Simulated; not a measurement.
# In2Ge4Rb4, PBE: a self-consistent calculation at fixed positions

Program: an electronic-structure code (development build), plane waves with its own PAW datasets. The cell is a known structure type with other elements put in, then strained and with its atoms displaced. It was generated, and needn't be a real material.

## Input

Lengths are in Å, energies in eV and positions fractional. Keys for the starting density, mixing and convergence are left out.

```yaml
crystal:
  lattice:
    - [8.112203, -0.245884, 0.10905]
    - [-0.245884, 8.132403, -0.160882]
    - [0.062936, -0.092849, 4.651157]
  atoms:
    - { symbol: In, position: [0.005852, 0.006645, 0.014178] }
    - { symbol: In, position: [0.520584, 0.514351, 0.025063] }
    - { symbol: Ge, position: [0.376509, 0.871225, 0.017036] }
    - { symbol: Ge, position: [0.102265, 0.381411, 0.009318] }
    - { symbol: Ge, position: [0.629183, 0.151827, 0.001926] }
    - { symbol: Ge, position: [0.893728, 0.605897, 0.021409] }
    - { symbol: Rb, position: [0.180524, 0.705604, 0.49345] }
    - { symbol: Rb, position: [0.316899, 0.188552, 0.485155] }
    - { symbol: Rb, position: [0.831635, 0.312828, 0.503787] }
    - { symbol: Rb, position: [0.69275, 0.80616, 0.48126] }
kpoints:
  mp_grid: { grid: [3, 3, 4], shift: [0.5, 0.5, 0.5] }
magnetization:
  spin_polarized: false
scf:
  occupations: { method: fermi_dirac }
  lower_state_search: "off"
hamiltonian:
  pseudopotentials: { kind: paw }
  xc: pbe
basis:
  ecutwfc: 420
```

## Result

- Free energy: -41441.8466 eV per cell, -4144.1847 eV per atom (its zero depends on the PAW datasets)
- Energy extrapolated to zero smearing: -41441.7300 eV per cell
- Valence electrons: 118
- k-points at the start of the run: 18
- Spin: not polarised

Electrons near each atom are the smooth valence density's integral over a sphere (radii in Å: In 1.40, Ge 1.40, Rb 1.40). The spheres may overlap, only waves up to 11 Å⁻¹ are summed, and the values aren't ionic charges.

| Atom | Electrons |
|---|---|
| In 1 | 11.32 |
| In 2 | 11.34 |
| Ge 3 | 12.64 |
| Ge 4 | 12.74 |
| Ge 5 | 12.62 |
| Ge 6 | 12.77 |
| Rb 7 | 7.54 |
| Rb 8 | 7.51 |
| Rb 9 | 7.57 |
| Rb 10 | 7.51 |

Long-wave Fourier components of the smooth valence density, as its integral over the cell times exp(-iG·r), in electrons:

| h k l | d, Å | Re | Im |
|---|---|---|---|
| 0 1 0 | 8.117 | -2.82 | -1.05 |
| 1 0 0 | 8.099 | 3.73 | 1.60 |
| 1 -1 0 | 5.912 | -12.0 | -2.36 |
| 1 1 0 | 5.569 | -5.18 | -5.45 |
| 0 0 1 | 4.647 | 42.1 | -7.58 |
| 0 1 -1 | 4.102 | -4.87 | -2.60 |
| 1 0 1 | 4.075 | 1.07 | 1.71 |
| 0 2 0 | 4.058 | 0.72 | -0.81 |
| 2 0 0 | 4.050 | 9.22 | -1.89 |
| 1 0 -1 | 3.988 | 1.52 | 1.14 |
| 0 1 1 | 3.968 | -1.19 | -0.61 |
| 1 -1 1 | 3.739 | -6.16 | -1.91 |
| 1 -2 0 | 3.718 | -10.8 | -1.34 |
| 2 -1 0 | 3.713 | 10.2 | 2.49 |

This state isn't known to be the ground state.
